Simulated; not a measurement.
# NaCd4As2Sb, PBE: a self-consistent calculation at fixed positions

Program: an electronic-structure code (development build), plane waves with its own PAW datasets. The cell is a crystal's, with a point defect. It was generated, and needn't be a real material.

## Input

Lengths are in Å, energies in eV and positions fractional. Keys for the starting density, mixing and convergence are left out.

```yaml
crystal:
  lattice:
    - [2.224586, 3.862244, 0.252941]
    - [-2.387873, 3.956517, 0.197399]
    - [0.194413, -1.950961, 11.212917]
  atoms:
    - { symbol: Na, position: [0.505904, 0.491157, 0.508419] }
    - { symbol: Cd, position: [0.11675, 0.067014, 0.280674] }
    - { symbol: Cd, position: [0.915081, 0.894703, 0.710128] }
    - { symbol: Cd, position: [0.271032, 0.283556, 0.89764] }
    - { symbol: Cd, position: [0.741642, 0.683924, 0.114751] }
    - { symbol: As, position: [0.230902, 0.217135, 0.66828] }
    - { symbol: Sb, position: [0.787472, 0.780163, 0.336935] }
    - { symbol: As, position: [0.992108, 0.0227, 0.990329] }
kpoints:
  mp_grid: { grid: [5, 5, 2], shift: [0.5, 0.0, 0.5] }
magnetization:
  spin_polarized: false
scf:
  occupations: { method: methfessel_paxton, width: 0.081 }
  lower_state_search: "off"
hamiltonian:
  pseudopotentials: { kind: paw }
  xc: pbe
basis:
  ecutwfc: 420
```

## Result

- Free energy: -50701.3812 eV per cell, -6337.6726 eV per atom (its zero depends on the PAW datasets)
- Energy extrapolated to zero smearing: -50701.3812 eV per cell
- Valence electrons: 134
- k-points at the start of the run: 25
- Spin: not polarised

Electrons near each atom are the smooth valence density's integral over a sphere (radii in Å: Na 1.40, Cd 1.40, As 1.40, Sb 1.40). The spheres may overlap, only waves up to 11 Å⁻¹ are summed, and the values aren't ionic charges.

| Atom | Electrons |
|---|---|
| Na 1 | 8.24 |
| Cd 2 | 18.87 |
| Cd 3 | 18.75 |
| Cd 4 | 18.78 |
| Cd 5 | 18.76 |
| As 6 | 14.11 |
| Sb 7 | 13.39 |
| As 8 | 14.02 |

Long-wave Fourier components of the smooth valence density, as its integral over the cell times exp(-iG·r), in electrons:

| h k l | d, Å | Re | Im |
|---|---|---|---|
| 0 0 1 | 11.303 | 12.7 | 0.33 |
| 0 0 2 | 5.652 | -16.2 | -1.73 |
| 0 1 0 | 4.030 | 26.1 | -0.75 |
| 1 0 0 | 3.901 | 30.3 | -2.70 |
| 0 1 -1 | 3.901 | -18.6 | -4.56 |
| 1 1 0 | 3.888 | -18.5 | -1.82 |
| 1 1 -1 | 3.812 | 18.6 | -3.11 |
| 0 0 3 | 3.768 | 31.1 | 5.44 |
| 1 0 -1 | 3.726 | -11.1 | -0.36 |
| 0 1 1 | 3.700 | 25.0 | -2.82 |
| 1 0 1 | 3.651 | 28.8 | 0.33 |
| 1 1 1 | 3.555 | -36.9 | -3.96 |
| 0 1 -2 | 3.419 | -37.9 | -9.65 |
| 1 1 -2 | 3.388 | 17.6 | -0.79 |

This state isn't known to be the ground state.
